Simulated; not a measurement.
# Ba2FeMoO6, HSE06: a self-consistent calculation at fixed positions

Program: an electronic-structure code (development build), plane waves with its own PAW datasets. The cell is strained, with displaced atoms. It was generated, and needn't be a real material.

## Input

Lengths are in Å, energies in eV and positions fractional. Keys for the starting density, mixing and convergence are left out.

```yaml
crystal:
  lattice:
    - [-0.038882, 4.15641, 4.197201]
    - [3.983017, -0.012645, 4.170965]
    - [4.000186, 4.147343, -0.029815]
  atoms:
    - { symbol: Ba, position: [0.23451, 0.270914, 0.243125] }
    - { symbol: Ba, position: [0.730228, 0.758626, 0.754554] }
    - { symbol: Fe, position: [0.532205, 0.488248, 0.472877] }
    - { symbol: Mo, position: [0.989231, 0.988838, 0.010422] }
    - { symbol: O, position: [0.753077, 0.221667, 0.239505] }
    - { symbol: O, position: [0.254511, 0.767138, 0.217379] }
    - { symbol: O, position: [0.250826, 0.765642, 0.757053] }
    - { symbol: O, position: [0.709022, 0.258899, 0.793897] }
    - { symbol: O, position: [0.26894, 0.238001, 0.727799] }
    - { symbol: O, position: [0.73727, 0.750629, 0.260834] }
kpoints:
  mp_grid: { grid: [2, 2, 2], shift: [0, 0, 0] }
magnetization:
  spin_polarized: false
scf:
  occupations: { method: fermi_dirac }
hamiltonian:
  pseudopotentials: { kind: paw }
  xc: hse06
basis:
  ecutwfc: 420
```

## Result

The hybrid ran on the mesh above. Its free energy and density were then corrected to a 4×4×4 mesh, by adding the change that a PBE run showed between the two meshes.

- Free energy: -24754.3203 eV per cell, -2475.4320 eV per atom (its zero depends on the PAW datasets)
- Valence electrons: 86
- k-points at the start of the run: 8
- Spin: not polarised

Electrons near each atom are the smooth valence density's integral over a sphere (radii in Å: Ba 1.40, Fe 1.40, Mo 1.40, O 0.95). The spheres may overlap, only waves up to 11 Å⁻¹ are summed, and the values aren't ionic charges.

| Atom | Electrons |
|---|---|
| Ba 1 | 7.37 |
| Ba 2 | 7.37 |
| Fe 3 | 15.61 |
| Mo 4 | 13.09 |
| O 5 | 5.76 |
| O 6 | 5.68 |
| O 7 | 5.69 |
| O 8 | 5.66 |
| O 9 | 5.63 |
| O 10 | 5.70 |

Long-wave Fourier components of the smooth valence density, as its integral over the cell times exp(-iG·r), in electrons:

| h k l | d, Å | Re | Im |
|---|---|---|---|
| 1 0 0 | 4.787 | -5.69 | 3.20 |
| 0 0 1 | 4.772 | -0.53 | -2.99 |
| 0 1 0 | 4.746 | -1.48 | -0.24 |
| 1 1 1 | 4.726 | 0.23 | 0.27 |
| 1 1 0 | 4.199 | 21.8 | -0.08 |
| 1 0 1 | 4.158 | 22.4 | -2.38 |
| 0 1 1 | 4.011 | 21.7 | 3.11 |
| 0 1 -1 | 2.956 | 16.3 | -0.08 |
| 2 1 1 | 2.953 | 15.8 | -0.96 |
| 1 0 -1 | 2.920 | 14.5 | -0.52 |
| 1 -1 0 | 2.894 | 15.5 | -3.55 |
| 1 2 1 | 2.881 | 16.1 | -0.29 |
| 1 1 2 | 2.879 | 16.1 | 3.27 |
| 2 1 0 | 2.529 | -5.44 | 4.29 |

This state isn't known to be the ground state.
